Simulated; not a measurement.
# Mg4Li4N4, PBEsol: a self-consistent calculation at fixed positions

Program: an electronic-structure code (development build), plane waves with its own PAW datasets. The cell is strained, with displaced atoms. It was generated, and needn't be a real material.

## Input

Lengths are in Å, energies in eV and positions fractional. Keys for the starting density, mixing and convergence are left out.

```yaml
crystal:
  lattice:
    - [7.347144, 0.060988, -0.019338]
    - [0.029877, 3.377401, -0.119403]
    - [-0.013545, -0.170725, 4.976349]
  atoms:
    - { symbol: Mg, position: [0.128946, 0.275401, 0.980224] }
    - { symbol: Mg, position: [0.359057, 0.738883, 0.526688] }
    - { symbol: Mg, position: [0.648874, 0.228287, 0.449357] }
    - { symbol: Mg, position: [0.833729, 0.773975, 0.961575] }
    - { symbol: Li, position: [0.077013, 0.258162, 0.518464] }
    - { symbol: Li, position: [0.408913, 0.7407, 0.049185] }
    - { symbol: Li, position: [0.578589, 0.223273, 0.947873] }
    - { symbol: Li, position: [0.902501, 0.754564, 0.483476] }
    - { symbol: "N", position: [0.37964, 0.250208, 0.266994] }
    - { symbol: "N", position: [0.131196, 0.779546, 0.758137] }
    - { symbol: "N", position: [0.880311, 0.243096, 0.206888] }
    - { symbol: "N", position: [0.624483, 0.732589, 0.70269] }
kpoints:
  mp_grid: { grid: [3, 5, 4], shift: [0.5, 0.0, 0.5] }
magnetization:
  spin_polarized: false
scf:
  occupations: { method: gaussian, width: 0.0148 }
  lower_state_search: "off"
hamiltonian:
  pseudopotentials: { kind: paw }
  xc: pbesol
basis:
  ecutwfc: 420
```

## Result

- Free energy: -9981.3755 eV per cell, -831.7813 eV per atom (its zero depends on the PAW datasets)
- Energy extrapolated to zero smearing: -9981.3755 eV per cell
- Valence electrons: 72
- k-points at the start of the run: 30
- Spin: not polarised

Electrons near each atom are the smooth valence density's integral over a sphere (radii in Å: Mg 1.40, Li 1.40, N 1.02). The spheres may overlap, only waves up to 11 Å⁻¹ are summed, and the values aren't ionic charges.

| Atom | Electrons |
|---|---|
| Mg 1 | 9.69 |
| Mg 2 | 9.71 |
| Mg 3 | 9.66 |
| Mg 4 | 9.72 |
| Li 5 | 3.43 |
| Li 6 | 3.50 |
| Li 7 | 3.44 |
| Li 8 | 3.36 |
| N 9 | 4.83 |
| N 10 | 4.88 |
| N 11 | 4.85 |
| N 12 | 4.88 |

Long-wave Fourier components of the smooth valence density, as the integral over the cell of the density times exp(-iG·r), in electrons:

| h k l | d, Å | Re | Im |
|---|---|---|---|
| 1 0 0 | 7.346 | -0.51 | 1.50 |
| 0 0 1 | 4.967 | -0.36 | 1.86 |
| 1 0 -1 | 4.123 | 12.0 | -1.75 |
| 1 0 1 | 4.106 | 15.7 | 3.02 |
| 2 0 0 | 3.673 | -3.88 | -0.44 |
| 0 1 0 | 3.371 | 1.08 | 0.02 |
| 1 1 0 | 3.084 | 0.17 | 0.71 |
| 1 -1 0 | 3.044 | 0.11 | 4.36 |
| 2 0 -1 | 2.960 | -11.8 | 0.92 |
| 2 0 1 | 2.947 | 11.1 | -1.13 |
| 0 1 -1 | 2.884 | 15.9 | -1.79 |
| 0 1 1 | 2.703 | -15.0 | -1.71 |
| 1 1 -1 | 2.700 | -17.6 | 1.89 |
| 1 -1 1 | 2.669 | 14.8 | 4.81 |

This state isn't known to be the ground state.
